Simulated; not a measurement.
# CuZr2B3, r2SCAN0: a self-consistent calculation at fixed positions

Program: an electronic-structure code (development build), plane waves with its own PAW datasets. The cell is a known structure type with other elements put in, at an estimated volume. It was generated, and needn't be a real material.

## Input

Lengths are in Å, energies in eV and positions fractional. Keys for the starting density, mixing and convergence are left out.

```yaml
crystal:
  lattice:
    - [3.078403, 0.0, 0.0]
    - [0.0, 3.078403, 0.0]
    - [0.0, 0.0, 6.794533]
  atoms:
    - { symbol: Cu, position: [0.0, 0.0, 0.0] }
    - { symbol: Zr, position: [0.0, 0.5, 0.7365] }
    - { symbol: Zr, position: [0.5, 0.0, 0.2635] }
    - { symbol: B, position: [0.5, 0.5, 0.0] }
    - { symbol: B, position: [0.0, 0.5, 0.3835] }
    - { symbol: B, position: [0.5, 0.0, 0.6165] }
kpoints:
  mp_grid: { grid: [4, 4, 2], shift: [0, 0, 0] }
magnetization:
  spin_polarized: false
scf:
  occupations: { method: fermi_dirac, width: 0.016 }
hamiltonian:
  pseudopotentials: { kind: paw }
  xc: r2scan0
basis:
  ecutwfc: 500
```

## Result

The hybrid ran on the mesh above. Its free energy and density were then corrected to a 6×6×3 mesh, by adding the change that an r2SCAN run showed between the two meshes.

- Free energy: -15479.6642 eV per cell, -2579.9440 eV per atom (its zero depends on the PAW datasets)
- Valence electrons: 52
- k-points at the start of the run: 12
- Spin: not polarised

Electrons near each atom are the smooth valence density's integral over a sphere (radii in Å: Cu 1.40, Zr 1.40, B 1.15). The spheres may overlap, only waves up to 11 Å⁻¹ are summed, and the values aren't ionic charges.

| Atom | Electrons |
|---|---|
| Cu 1 | 19.60 |
| Zr 2 | 10.82 |
| Zr 3 | 10.82 |
| B 4 | 3.05 |
| B 5 | 2.83 |
| B 6 | 2.83 |

Long-wave Fourier components of the smooth valence density, as its integral over the cell times exp(-iG·r), in electrons:

| h k l | d, Å | Re | Im |
|---|---|---|---|
| 0 0 1 | 6.795 | 14.9 | 0.00 |
| 0 0 2 | 3.397 | 3.74 | 0.00 |
| 0 1 0 | 3.078 | 13.2 | 0.00 |
| 1 0 0 | 3.078 | 13.2 | 0.00 |
| 0 1 1 | 2.804 | 12.8 | -9.27 |
| 0 1 -1 | 2.804 | 12.8 | 9.27 |
| 1 0 1 | 2.804 | 12.8 | 9.27 |
| 1 0 -1 | 2.804 | 12.8 | -9.27 |
| 0 1 2 | 2.281 | 11.8 | -0.13 |
| 0 1 -2 | 2.281 | 11.8 | 0.13 |
| 1 0 2 | 2.281 | 11.8 | 0.13 |
| 1 0 -2 | 2.281 | 11.8 | -0.13 |
| 0 0 3 | 2.265 | 16.2 | 0.00 |
| 1 1 0 | 2.177 | 4.25 | 0.00 |

This state isn't known to be the ground state.
